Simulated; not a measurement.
# Fe2C2O6, r2SCAN: a self-consistent calculation at fixed positions

Program: an electronic-structure code (development build), plane waves with its own PAW datasets. The cell is a known structure type with other elements put in, at an estimated volume. It was generated, and needn't be a real material.

## Input

Lengths are in Å, energies in eV and positions fractional. Keys for the starting density, mixing and convergence are left out.

```yaml
crystal:
  lattice:
    - [4.669456, 0.0, 0.0]
    - [-2.334728, 4.043868, 0.0]
    - [0.0, -2.695909, 5.100889]
  atoms:
    - { symbol: Fe, position: [0.0, 0.0, 0.0] }
    - { symbol: Fe, position: [0.5, 0.0, 0.5] }
    - { symbol: C, position: [0.25, 0.5, 0.75] }
    - { symbol: C, position: [0.75, 0.5, 0.25] }
    - { symbol: O, position: [0.5195, 0.5, 0.75] }
    - { symbol: O, position: [0.25, 0.7695, 0.75] }
    - { symbol: O, position: [0.9805, 0.2305, 0.75] }
    - { symbol: O, position: [0.4805, 0.5, 0.25] }
    - { symbol: O, position: [0.75, 0.2305, 0.25] }
    - { symbol: O, position: [0.0195, 0.7695, 0.25] }
kpoints:
  mp_grid: { grid: [5, 5, 4], shift: [0.0, 0.5, 0.0] }
magnetization:
  spin_polarized: false
scf:
  occupations: { method: cold, width: 0.077 }
  lower_state_search: "off"
hamiltonian:
  pseudopotentials: { kind: paw }
  xc: r2scan
basis:
  ecutwfc: 500
```

## Result

- Free energy: -12882.0254 eV per cell, -1288.2025 eV per atom (its zero depends on the PAW datasets)
- Energy extrapolated to zero smearing: -12882.0254 eV per cell
- Valence electrons: 76
- k-points at the start of the run: 33
- Spin: not polarised

Electrons near each atom are the smooth valence density's integral over a sphere (radii in Å: Fe 1.40, C 1.06, O 0.95). The spheres may overlap, only waves up to 11 Å⁻¹ are summed, and the values aren't ionic charges.

| Atom | Electrons |
|---|---|
| Fe 1 | 15.38 |
| Fe 2 | 15.38 |
| C 3 | 6.28 |
| C 4 | 6.28 |
| O 5 | 6.03 |
| O 6 | 6.03 |
| O 7 | 6.03 |
| O 8 | 6.03 |
| O 9 | 6.03 |
| O 10 | 6.03 |

Long-wave Fourier components of the smooth valence density, as its integral over the cell times exp(-iG·r), in electrons:

| h k l | d, Å | Re | Im |
|---|---|---|---|
| 0 1 0 | 3.575 | 12.6 | 0.00 |
| 1 0 -1 | 3.575 | 12.6 | 0.00 |
| 1 -1 1 | 3.575 | 12.6 | 0.00 |
| 0 1 -2 | 2.779 | 31.7 | 0.00 |
| 1 0 1 | 2.779 | 31.7 | 0.00 |
| 1 -1 -1 | 2.779 | 31.7 | 0.00 |
| 0 0 2 | 2.550 | -6.46 | 0.00 |
| 2 -1 0 | 2.335 | 13.3 | 0.00 |
| 1 1 -1 | 2.335 | 13.3 | 0.00 |
| 1 -2 1 | 2.335 | 13.3 | 0.00 |
| 2 -1 1 | 2.123 | -14.6 | 0.00 |
| 2 -1 -1 | 2.123 | 14.6 | 0.00 |
| 1 1 0 | 2.123 | 14.6 | 0.00 |
| 1 1 -2 | 2.123 | -14.6 | 0.00 |

This state isn't known to be the ground state.
